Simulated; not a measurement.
# LuK2B2O6, a composed functional: a self-consistent calculation at fixed positions

Program: an electronic-structure code (development build), plane waves with its own PAW datasets. The cell is a known structure type with other elements put in, at an estimated volume, with no exact symmetry. It was generated, and needn't be a real material.

## Input

Lengths are in Å, energies in eV and positions fractional. Keys for the starting density, mixing and convergence are left out.

```yaml
crystal:
  lattice:
    - [2.54119166, 4.71306722, -0.01221755]
    - [-2.71714393, 4.8146532, 0.00590606]
    - [0.03861831, -3.17993427, 6.03932178]
  atoms:
    - { symbol: Lu, position: [0.998827, 0.000837, 0.001148] }
    - { symbol: K, position: [0.213436, 0.208556, 0.628424] }
    - { symbol: K, position: [0.794342, 0.789813, 0.371303] }
    - { symbol: B, position: [0.406569, 0.404424, 0.211766] }
    - { symbol: B, position: [0.600151, 0.590804, 0.791086] }
    - { symbol: O, position: [0.249877, 0.249096, 0.209413] }
    - { symbol: O, position: [0.699881, 0.259582, 0.212005] }
    - { symbol: O, position: [0.260995, 0.705413, 0.214017] }
    - { symbol: O, position: [0.294797, 0.744428, 0.782491] }
    - { symbol: O, position: [0.747995, 0.747385, 0.788152] }
    - { symbol: O, position: [0.741921, 0.294523, 0.787423] }
kpoints:
  mp_grid: { grid: [4, 4, 3], shift: [0.0, 0.0, 0.0] }
magnetization:
  spin_polarized: false
scf:
  occupations: { method: fermi_dirac }
  lower_state_search: "off"
hamiltonian:
  pseudopotentials: { kind: paw }
  xc: { exchange: { b88: 0.88, slater: 0.12 }, correlation: lyp }
basis:
  ecutwfc: 420
```

## Result

- Free energy: -21507.7439 eV per cell, -1955.2494 eV per atom (its zero depends on the PAW datasets)
- Energy extrapolated to zero smearing: -21507.6632 eV per cell
- Valence electrons: 85
- k-points at the start of the run: 26
- Spin: not polarised

Electrons near each atom are the smooth valence density's integral over a sphere (radii in Å: Lu 1.40, K 1.40, B 1.15, O 0.95). The spheres may overlap, only waves up to 11 Å⁻¹ are summed, and the values aren't ionic charges.

| Atom | Electrons |
|---|---|
| Lu 1 | 23.35 |
| K 2 | 7.86 |
| K 3 | 7.86 |
| B 4 | 5.03 |
| B 5 | 5.00 |
| O 6 | 5.77 |
| O 7 | 5.90 |
| O 8 | 5.82 |
| O 9 | 5.85 |
| O 10 | 5.77 |
| O 11 | 5.84 |

Long-wave Fourier components of the smooth valence density, as its integral over the cell times exp(-iG·r), in electrons:

| h k l | d, Å | Re | Im |
|---|---|---|---|
| 0 0 1 | 6.037 | 20.9 | -0.13 |
| 1 1 -1 | 4.606 | 18.0 | 0.09 |
| 0 1 0 | 4.534 | 17.3 | -0.13 |
| 1 0 0 | 4.387 | 16.9 | 0.07 |
| 1 1 0 | 4.212 | 20.1 | 0.01 |
| 0 1 -1 | 4.146 | 19.8 | -0.30 |
| 1 0 -1 | 4.062 | 19.8 | 0.50 |
| 1 1 -2 | 3.284 | 11.4 | 0.47 |
| 0 1 1 | 3.262 | 11.4 | -0.47 |
| 1 0 1 | 3.192 | 11.2 | 0.21 |
| 0 0 2 | 3.019 | -9.71 | -0.55 |
| 1 1 1 | 2.881 | 34.1 | -0.30 |
| 0 1 -2 | 2.856 | 34.9 | 0.04 |
| 1 0 -2 | 2.838 | 35.2 | 0.08 |

This state isn't known to be the ground state.
